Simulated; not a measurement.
# LaO2Rb, HSE06: a self-consistent calculation at fixed positions

Program: an electronic-structure code (development build), plane waves with its own PAW datasets. The cell is a known structure type with other elements put in, then strained and with its atoms displaced. It was generated, and needn't be a real material.

## Input

Lengths are in Å, energies in eV and positions fractional. Keys for the starting density, mixing and convergence are left out.

```yaml
crystal:
  lattice:
    - [3.642538, -0.068108, 0.050007]
    - [-1.880252, 3.128717, -0.015539]
    - [0.132784, -2.042681, 6.730778]
  atoms:
    - { symbol: La, position: [0.501538, 0.00014, 0.517299] }
    - { symbol: O, position: [0.207458, 0.49127, 0.675204] }
    - { symbol: O, position: [0.737257, 0.558477, 0.337096] }
    - { symbol: Rb, position: [0.008542, 0.07538, 0.995936] }
kpoints:
  mp_grid: { grid: [4, 4, 2], shift: [0, 0, 0] }
magnetization:
  spin_polarized: false
scf:
  occupations: { method: fermi_dirac, width: 0.0294 }
hamiltonian:
  pseudopotentials: { kind: paw }
  xc: hse06
basis:
  ecutwfc: 420
```

## Result

The hybrid ran on the mesh above. Its free energy and density were then corrected to a 6×6×3 mesh, by adding the change that a PBE run showed between the two meshes.

- Free energy: -10663.7084 eV per cell, -2665.9271 eV per atom (its zero depends on the PAW datasets)
- Valence electrons: 32
- k-points at the start of the run: 20
- Spin: not polarised

Electrons near each atom are the smooth valence density's integral over a sphere (radii in Å: La 1.40, O 0.95, Rb 1.40). The spheres may overlap, only waves up to 11 Å⁻¹ are summed, and the values aren't ionic charges.

| Atom | Electrons |
|---|---|
| La 1 | 8.45 |
| O 2 | 5.76 |
| O 3 | 5.69 |
| Rb 4 | 7.49 |

Long-wave Fourier components of the smooth valence density, as the integral over the cell of the density times exp(-iG·r), in electrons:

| h k l | d, Å | Re | Im |
|---|---|---|---|
| 0 0 1 | 6.735 | -7.00 | 1.31 |
| 0 0 2 | 3.368 | 4.21 | -0.41 |
| 1 -1 0 | 3.141 | 0.72 | 2.20 |
| 1 0 0 | 3.063 | 0.95 | -0.04 |
| 1 -1 1 | 3.060 | -0.29 | -1.14 |
| 0 1 -1 | 3.054 | 2.34 | -2.81 |
| 0 1 0 | 2.963 | -1.22 | -0.48 |
| 1 0 -1 | 2.929 | -0.22 | -1.69 |
| 1 -1 -1 | 2.672 | 13.0 | 4.22 |
| 1 0 1 | 2.666 | 13.8 | 0.46 |
| 0 1 -2 | 2.630 | 11.9 | -1.52 |
| 1 -1 2 | 2.530 | 6.06 | 3.68 |
| 0 1 1 | 2.464 | 5.05 | -2.02 |
| 1 0 -2 | 2.421 | 6.26 | 0.66 |

This state isn't known to be the ground state.
